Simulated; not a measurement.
# TaCuN2, PBE: a self-consistent calculation at fixed positions

Program: an electronic-structure code (development build), plane waves with its own PAW datasets. The cell is a slab in vacuum. It was generated, and needn't be a real material.

## Input

Lengths are in Å, energies in eV and positions fractional. Keys for the starting density, mixing and convergence are left out.

```yaml
crystal:
  lattice:
    - [3.084516, 0.0, 0.0]
    - [0.110674, 6.129894, 0.0]
    - [0.0, 0.0, 20.18107092]
  atoms:
    - { symbol: Ta, position: [0.03877, 0.641841, 0.55241003] }
    - { symbol: Cu, position: [0.542811, 0.096222, 0.55419824] }
    - { symbol: "N", position: [0.049462, 0.668212, 0.44580176] }
    - { symbol: "N", position: [0.553714, 0.444301, 0.52097655] }
kpoints:
  mp_grid: { grid: [6, 3, 1], shift: [0.5, 0.0, 0.0] }
magnetization:
  spin_polarized: false
scf:
  occupations: { method: fermi_dirac }
hamiltonian:
  pseudopotentials: { kind: paw }
  xc: pbe
basis:
  ecutwfc: 420
efield:
  axis: 3
  dipole_correction: true
```

## Result

- Free energy: -17318.4809 eV per cell, -4329.6202 eV per atom (its zero depends on the PAW datasets)
- Energy extrapolated to zero smearing: -17318.4190 eV per cell
- Valence electrons: 42
- k-points at the start of the run: 9
- Spin: not polarised

Electrons near each atom are the smooth valence density's integral over a sphere (radii in Å: Ta 1.40, Cu 1.40, N 1.02). The spheres may overlap, only waves up to 11 Å⁻¹ are summed, and the values aren't ionic charges.

| Atom | Electrons |
|---|---|
| Ta 1 | 11.20 |
| Cu 2 | 18.03 |
| N 3 | 4.24 |
| N 4 | 4.71 |

Long-wave Fourier components of the smooth valence density, as the integral over the cell of the density times exp(-iG·r), in electrons:

| h k l | d, Å | Re | Im |
|---|---|---|---|
| 0 0 1 | 20.181 | -39.4 | 9.33 |
| 0 0 2 | 10.091 | 32.3 | -17.1 |
| 0 0 3 | 6.727 | -22.0 | 22.2 |
| 0 1 0 | 6.130 | 1.37 | 0.64 |
| 0 1 1 | 5.865 | 1.13 | 2.48 |
| 0 1 -1 | 5.865 | -3.35 | -3.42 |
| 0 1 2 | 5.239 | -3.89 | -5.40 |
| 0 1 -2 | 5.239 | 4.59 | 5.50 |
| 0 0 4 | 5.045 | 10.6 | -24.1 |
| 0 1 3 | 4.531 | 6.60 | 7.54 |
| 0 1 -3 | 4.531 | -4.92 | -6.75 |
| 0 0 5 | 4.036 | 0.10 | 23.2 |
| 0 1 4 | 3.896 | -8.92 | -8.45 |
| 0 1 -4 | 3.896 | 4.29 | 7.15 |

This state isn't known to be the ground state.
